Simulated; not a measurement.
# Nd2, a composed functional: a self-consistent calculation at fixed positions

Program: an electronic-structure code (development build), plane waves with its own PAW datasets. The cell is a known structure type with other elements put in, at an estimated volume. It was generated, and needn't be a real material.

## Input

Lengths are in Å, energies in eV and positions fractional. Keys for the starting density, mixing and convergence are left out.

```yaml
crystal:
  lattice:
    - [1.900727, 3.292154, 0.0]
    - [-1.900727, 3.292154, 0.0]
    - [0.0, 0.0, 5.977852]
  atoms:
    - { symbol: Nd, position: [0.3333, 0.3334, 0.25], spin: 3.0 }
    - { symbol: Nd, position: [0.6666, 0.6667, 0.75], spin: 3.0 }
kpoints:
  mp_grid: { grid: [6, 6, 3], shift: [0, 0, 0] }
magnetization:
  spin_polarized: true
scf:
  occupations: { method: fermi_dirac, width: 0.0241 }
hamiltonian:
  pseudopotentials: { kind: paw }
  xc: { exchange: pbe, correlation: pbe, exx: { coeff: 0.235 } }
basis:
  ecutwfc: 420
```

## Result

- Free energy: -14664.7041 eV per cell, -7332.3521 eV per atom (its zero depends on the PAW datasets)
- Energy extrapolated to zero smearing: -14664.7040 eV per cell
- Valence electrons: 28
- k-points at the start of the run: 26
- Spin: collinear
- Total spin moment of the cell: about 7.7 μB

Electrons near each atom are the smooth valence density's integral over a sphere (radii in Å: Nd 1.40). The spheres may overlap, only waves up to 11 Å⁻¹ are summed, and the values aren't ionic charges. The spin moments are the program's own, from other spheres that don't overlap.

| Atom | Electrons | Spin moment, μB |
|---|---|---|
| Nd 1 | 11.41 | 3.53 |
| Nd 2 | 11.41 | 3.53 |

Long-wave Fourier components of the smooth valence density, as its integral over the cell times exp(-iG·r), in electrons:

| h k l | d, Å | Re | Im |
|---|---|---|---|
| 1 0 0 | 3.292 | -7.09 | 0.00 |
| 0 1 0 | 3.292 | -7.09 | 0.00 |
| 1 1 0 | 3.292 | -7.09 | 0.00 |
| 0 0 2 | 2.989 | -12.8 | 0.00 |
| 0 1 1 | 2.884 | -10.6 | 0.00 |
| 0 1 -1 | 2.884 | 10.6 | 0.00 |
| 1 0 1 | 2.884 | -10.6 | 0.00 |
| 1 0 -1 | 2.884 | 10.6 | 0.00 |
| 1 1 1 | 2.884 | 10.6 | 0.00 |
| 1 1 -1 | 2.884 | -10.6 | 0.00 |
| 0 1 2 | 2.213 | 4.12 | 0.00 |
| 0 1 -2 | 2.213 | 4.12 | 0.00 |
| 1 0 2 | 2.213 | 4.12 | 0.00 |
| 1 0 -2 | 2.213 | 4.12 | 0.00 |

This state isn't known to be the ground state. An open f shell has many self-consistent states, and a run often ends in a higher one.
